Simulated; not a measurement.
# F6Cs2RbCr, r2SCAN +U: a self-consistent calculation at fixed positions

Program: an electronic-structure code (development build), plane waves with its own PAW datasets. The cell is a known structure type with other elements put in, then strained and with its atoms displaced. It was generated, and needn't be a real material.

## Input

Lengths are in Å, energies in eV and positions fractional. Keys for the starting density, mixing and convergence are left out.

```yaml
crystal:
  lattice:
    - [0.012649, 4.402264, 4.440534]
    - [4.459604, 0.013297, 4.439886]
    - [4.448658, 4.39067, 0.024243]
  atoms:
    - { symbol: F, position: [0.786212, 0.228241, 0.250272] }
    - { symbol: F, position: [0.20824, 0.789257, 0.210414] }
    - { symbol: F, position: [0.223266, 0.796692, 0.738345] }
    - { symbol: F, position: [0.769493, 0.187225, 0.807723] }
    - { symbol: F, position: [0.191355, 0.196156, 0.841199] }
    - { symbol: F, position: [0.746854, 0.823819, 0.233874] }
    - { symbol: Cs, position: [0.261895, 0.24178, 0.23865] }
    - { symbol: Cs, position: [0.786212, 0.744006, 0.753508] }
    - { symbol: Rb, position: [0.506007, 0.520776, 0.456124] }
    - { symbol: Cr, position: [0.024973, 0.020758, 0.986081] }
kpoints:
  mp_grid: { grid: [4, 4, 4], shift: [0.0, 0.0, 0.0] }
magnetization:
  spin_polarized: true
scf:
  occupations: { method: tetrahedron }
hamiltonian:
  pseudopotentials: { kind: paw }
  xc: r2scan
  hubbard:
    projectors: all-electron-ortho-atomic
    sites: [{ species: Cr, l: d, u_eff: 1.68 }]
basis:
  ecutwfc: 500
```

## Result

- Free energy: -22900.4989 eV per cell, -2290.0499 eV per atom (its zero depends on the PAW datasets)
- Valence electrons: 83
- k-points at the start of the run: 36
- Spin: collinear
- Total spin moment of the cell: about 3.0 μB

Electrons near each atom are the smooth valence density's integral over a sphere (radii in Å: F 0.96, Cs 1.40, Rb 1.40, Cr 1.40). The spheres may overlap, only waves up to 11 Å⁻¹ are summed, and the values aren't ionic charges. The spin moments are the program's own, from other spheres that don't overlap.

| Atom | Electrons | Spin moment, μB |
|---|---|---|
| F 1 | 6.76 | -0.01 |
| F 2 | 6.81 | 0.03 |
| F 3 | 6.73 | 0.00 |
| F 4 | 6.76 | 0.02 |
| F 5 | 7.04 | 0.09 |
| F 6 | 6.75 | 0.00 |
| Cs 7 | 6.71 | 0.00 |
| Cs 8 | 6.71 | 0.00 |
| Rb 9 | 7.66 | 0.00 |
| Cr 10 | 15.41 | 1.93 |

Eigenvalues of the Hubbard occupation matrices (spin up; spin down):

- Cr 10 3d: 0.22 0.27 0.97 0.97 0.98; 0.08 0.11 0.13 0.17 0.23

Long-wave Fourier components of the smooth valence density, as its integral over the cell times exp(-iG·r), in electrons:

| h k l | d, Å | Re | Im |
|---|---|---|---|
| 1 1 1 | 5.125 | 8.41 | -2.80 |
| 1 0 0 | 5.106 | 13.0 | -0.99 |
| 0 1 0 | 5.104 | 17.1 | -0.78 |
| 0 0 1 | 5.088 | 13.4 | -2.13 |
| 0 1 1 | 4.448 | 19.0 | -3.34 |
| 1 1 0 | 4.428 | 21.0 | -3.96 |
| 1 0 1 | 4.390 | 20.5 | 1.37 |
| 1 2 1 | 3.146 | 11.0 | 1.63 |
| 1 0 -1 | 3.130 | 10.8 | -6.70 |
| 2 1 1 | 3.126 | 9.68 | -8.11 |
| 1 1 2 | 3.125 | 9.13 | -3.43 |
| 1 -1 0 | 3.124 | 10.6 | 1.28 |
| 0 1 -1 | 3.109 | 13.2 | -7.48 |
| 1 2 2 | 2.683 | 8.58 | -3.82 |

This state isn't known to be the ground state.
